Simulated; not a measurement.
# N2Nb2, PBEsol: a self-consistent calculation at fixed positions

Program: an electronic-structure code (development build), plane waves with its own PAW datasets. The cell matches entry 1539168 of the Crystallography Open Database, at 1.021 times its volume per atom.

## Input

Lengths are in Å, energies in eV and positions fractional. Keys for the starting density, mixing and convergence are left out.

```yaml
crystal:
  lattice:
    - [2.98784862, 0.0, 0.0]
    - [-1.49392431, 2.58755545, 0.0]
    - [0.0, 0.0, 5.57691461]
  atoms:
    - { symbol: "N", position: [0.0, 0.0, 0.0] }
    - { symbol: "N", position: [0.0, 0.0, 0.5] }
    - { symbol: Nb, position: [0.3333, 0.6667, 0.25] }
    - { symbol: Nb, position: [0.6666, 0.3333, 0.75] }
kpoints:
  mp_grid: { grid: [7, 7, 3], shift: [0.0, 0.0, 0.0] }
magnetization:
  spin_polarized: false
scf:
  occupations: { method: fermi_dirac, width: 0.0221 }
  lower_state_search: "off"
hamiltonian:
  pseudopotentials: { kind: paw }
  xc: pbesol
basis:
  ecutwfc: 420
```

## Result

- Free energy: -9753.0784 eV per cell, -2438.2696 eV per atom (its zero depends on the PAW datasets)
- Energy extrapolated to zero smearing: -9753.0771 eV per cell
- Valence electrons: 36
- k-points at the start of the run: 32
- Spin: not polarised

Electrons near each atom are the smooth valence density's integral over a sphere (radii in Å: N 1.02, Nb 1.40). The spheres may overlap, only waves up to 11 Å⁻¹ are summed, and the values aren't ionic charges.

| Atom | Electrons |
|---|---|
| N 1 | 5.02 |
| N 2 | 5.02 |
| Nb 3 | 11.73 |
| Nb 4 | 11.73 |

Long-wave Fourier components of the smooth valence density, as its integral over the cell times exp(-iG·r), in electrons:

| h k l | d, Å | Re | Im |
|---|---|---|---|
| 0 0 2 | 2.788 | -6.26 | 0.00 |
| 0 1 0 | 2.588 | 0.25 | 0.00 |
| 1 0 0 | 2.588 | 0.25 | 0.00 |
| 1 -1 0 | 2.588 | 0.25 | 0.00 |
| 0 1 1 | 2.347 | 8.39 | 0.00 |
| 0 1 -1 | 2.347 | -8.39 | 0.00 |
| 1 0 1 | 2.347 | -8.39 | 0.00 |
| 1 0 -1 | 2.347 | 8.39 | 0.00 |
| 1 -1 1 | 2.347 | 8.39 | 0.00 |
| 1 -1 -1 | 2.347 | -8.39 | 0.00 |
| 0 1 2 | 1.897 | 7.08 | 0.00 |
| 0 1 -2 | 1.897 | 7.08 | 0.00 |
| 1 0 2 | 1.897 | 7.09 | 0.00 |
| 1 0 -2 | 1.897 | 7.09 | 0.00 |

This state isn't known to be the ground state.
